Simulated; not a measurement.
# Nb2La3N6, a composed functional: a self-consistent calculation at fixed positions

Program: an electronic-structure code (development build), plane waves with its own PAW datasets. The cell is strained, with displaced atoms. It was generated, and needn't be a real material.

## Input

Lengths are in Å, energies in eV and positions fractional. Keys for the starting density, mixing and convergence are left out.

```yaml
crystal:
  lattice:
    - [0.022876, 4.046195, -0.031005]
    - [4.121756, 0.022876, 0.01638]
    - [2.031758, 2.111305, -9.85988]
  atoms:
    - { symbol: Nb, position: [0.413858, 0.392583, 0.205111], spin: 1.0 }
    - { symbol: Nb, position: [0.594621, 0.600127, 0.800183], spin: 1.0 }
    - { symbol: La, position: [0.994333, 0.999065, 0.996248] }
    - { symbol: La, position: [0.826152, 0.818465, 0.350511] }
    - { symbol: La, position: [0.167985, 0.186642, 0.63809] }
    - { symbol: "N", position: [0.305067, 0.309624, 0.401424] }
    - { symbol: "N", position: [0.688134, 0.707433, 0.602215] }
    - { symbol: "N", position: [0.911738, 0.422477, 0.167355] }
    - { symbol: "N", position: [0.424032, 0.916389, 0.170286] }
    - { symbol: "N", position: [0.078162, 0.592923, 0.829998] }
    - { symbol: "N", position: [0.592934, 0.075759, 0.832851] }
kpoints:
  mp_grid: { grid: [5, 5, 2], shift: [0.0, 0.0, 0.5] }
magnetization:
  spin_polarized: true
scf:
  occupations: { method: fermi_dirac }
hamiltonian:
  pseudopotentials: { kind: paw }
  xc:
    exchange: { pbe: { weight: 1.0, kappa: 0.737, mu: 0.2 } }
    correlation: { pbe: 1.0 }
basis:
  ecutwfc: 420
```

## Result

- Free energy: -30073.7348 eV per cell, -2733.9759 eV per atom (its zero depends on the PAW datasets)
- Energy extrapolated to zero smearing: -30073.6818 eV per cell
- Valence electrons: 89
- k-points at the start of the run: 25
- Spin: collinear, with every site's spin moment under 0.01 μB

Electrons near each atom are the smooth valence density's integral over a sphere (radii in Å: Nb 1.40, La 1.40, N 1.02). The spheres may overlap, only waves up to 11 Å⁻¹ are summed, and the values aren't ionic charges.

| Atom | Electrons |
|---|---|
| Nb 1 | 12.08 |
| Nb 2 | 12.03 |
| La 3 | 8.31 |
| La 4 | 8.27 |
| La 5 | 8.27 |
| N 6 | 4.88 |
| N 7 | 4.82 |
| N 8 | 4.96 |
| N 9 | 4.93 |
| N 10 | 4.96 |
| N 11 | 4.93 |

Long-wave Fourier components of the smooth valence density, as its integral over the cell times exp(-iG·r), in electrons:

| h k l | d, Å | Re | Im |
|---|---|---|---|
| 0 0 1 | 9.851 | 6.47 | -0.24 |
| 0 0 2 | 4.926 | -19.0 | 0.59 |
| 0 1 0 | 4.041 | -5.39 | 0.31 |
| 0 1 1 | 4.027 | -5.11 | 0.76 |
| 1 0 1 | 3.975 | -4.64 | 1.92 |
| 1 0 0 | 3.951 | -5.85 | 1.25 |
| 0 1 -1 | 3.504 | 7.32 | 0.35 |
| 0 1 2 | 3.478 | 6.06 | -0.82 |
| 1 0 2 | 3.469 | 7.48 | -0.85 |
| 1 0 -1 | 3.421 | 5.83 | 0.38 |
| 0 0 3 | 3.284 | -11.0 | 1.79 |
| 1 1 1 | 2.904 | 17.6 | 0.28 |
| 1 -1 0 | 2.871 | 17.2 | 0.21 |
| 0 1 -2 | 2.860 | 15.7 | -0.39 |

This state isn't known to be the ground state.
